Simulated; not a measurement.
# Bi2CaC2O7, PBEsol: a self-consistent calculation at fixed positions

Program: an electronic-structure code (development build), plane waves with its own PAW datasets. The cell is a crystal's, with a point defect. It was generated, and needn't be a real material.

## Input

Lengths are in Å, energies in eV and positions fractional. Keys for the starting density, mixing and convergence are left out.

```yaml
crystal:
  lattice:
    - [-0.027081, 3.756902, -0.092273]
    - [3.933338, -0.027072, -0.005568]
    - [1.96916, 2.130497, -11.297162]
  atoms:
    - { symbol: Bi, position: [0.685335, 0.694925, 0.618024] }
    - { symbol: Bi, position: [0.31435, 0.310582, 0.380868] }
    - { symbol: Ca, position: [0.504599, 0.497904, 0.001957] }
    - { symbol: C, position: [0.907841, 0.915622, 0.175991] }
    - { symbol: C, position: [0.089843, 0.093095, 0.822753] }
    - { symbol: O, position: [0.737043, 0.247698, 0.512459] }
    - { symbol: O, position: [0.645853, 0.942376, 0.124831] }
    - { symbol: O, position: [0.225326, 0.93803, 0.126291] }
    - { symbol: O, position: [0.355238, 0.058701, 0.87432] }
    - { symbol: O, position: [0.773322, 0.064642, 0.877374] }
    - { symbol: O, position: [0.861903, 0.85505, 0.297326] }
    - { symbol: O, position: [0.149342, 0.148683, 0.697673] }
kpoints:
  mp_grid: { grid: [5, 5, 2], shift: [0.5, 0.0, 0.5] }
magnetization:
  spin_polarized: false
scf:
  occupations: { method: gaussian, width: 0.1194 }
  lower_state_search: "off"
hamiltonian:
  pseudopotentials: { kind: paw }
  xc: pbesol
basis:
  ecutwfc: 420
```

## Result

- Free energy: -30686.1254 eV per cell, -2557.1771 eV per atom (its zero depends on the PAW datasets)
- Energy extrapolated to zero smearing: -30686.0932 eV per cell
- Valence electrons: 90
- k-points at the start of the run: 25
- Spin: not polarised

Electrons near each atom are the smooth valence density's integral over a sphere (radii in Å: Bi 1.40, Ca 1.40, C 1.06, O 0.95). The spheres may overlap, only waves up to 11 Å⁻¹ are summed, and the values aren't ionic charges.

| Atom | Electrons |
|---|---|
| Bi 1 | 12.62 |
| Bi 2 | 12.56 |
| Ca 3 | 8.41 |
| C 4 | 6.20 |
| C 5 | 5.95 |
| O 6 | 5.57 |
| O 7 | 6.09 |
| O 8 | 6.16 |
| O 9 | 6.05 |
| O 10 | 6.13 |
| O 11 | 5.78 |
| O 12 | 5.72 |

Long-wave Fourier components of the smooth valence density, as its integral over the cell times exp(-iG·r), in electrons:

| h k l | d, Å | Re | Im |
|---|---|---|---|
| 0 0 1 | 11.238 | -0.97 | 0.17 |
| 0 0 2 | 5.619 | 2.69 | -1.42 |
| 0 1 1 | 3.876 | 15.2 | 4.71 |
| 0 1 0 | 3.872 | 15.7 | -5.17 |
| 0 0 3 | 3.746 | 2.86 | 1.53 |
| 1 0 1 | 3.732 | -7.55 | -4.61 |
| 1 0 0 | 3.674 | -8.52 | 4.78 |
| 0 1 2 | 3.487 | 6.98 | -5.12 |
| 0 1 -1 | 3.478 | 7.53 | 4.51 |
| 1 0 2 | 3.422 | -1.48 | 5.37 |
| 1 0 -1 | 3.293 | -0.62 | -3.89 |
| 0 1 3 | 2.965 | -29.7 | 4.71 |
| 0 1 -2 | 2.955 | -29.8 | -4.07 |
| 1 0 3 | 2.952 | -22.9 | -3.93 |

This state isn't known to be the ground state.
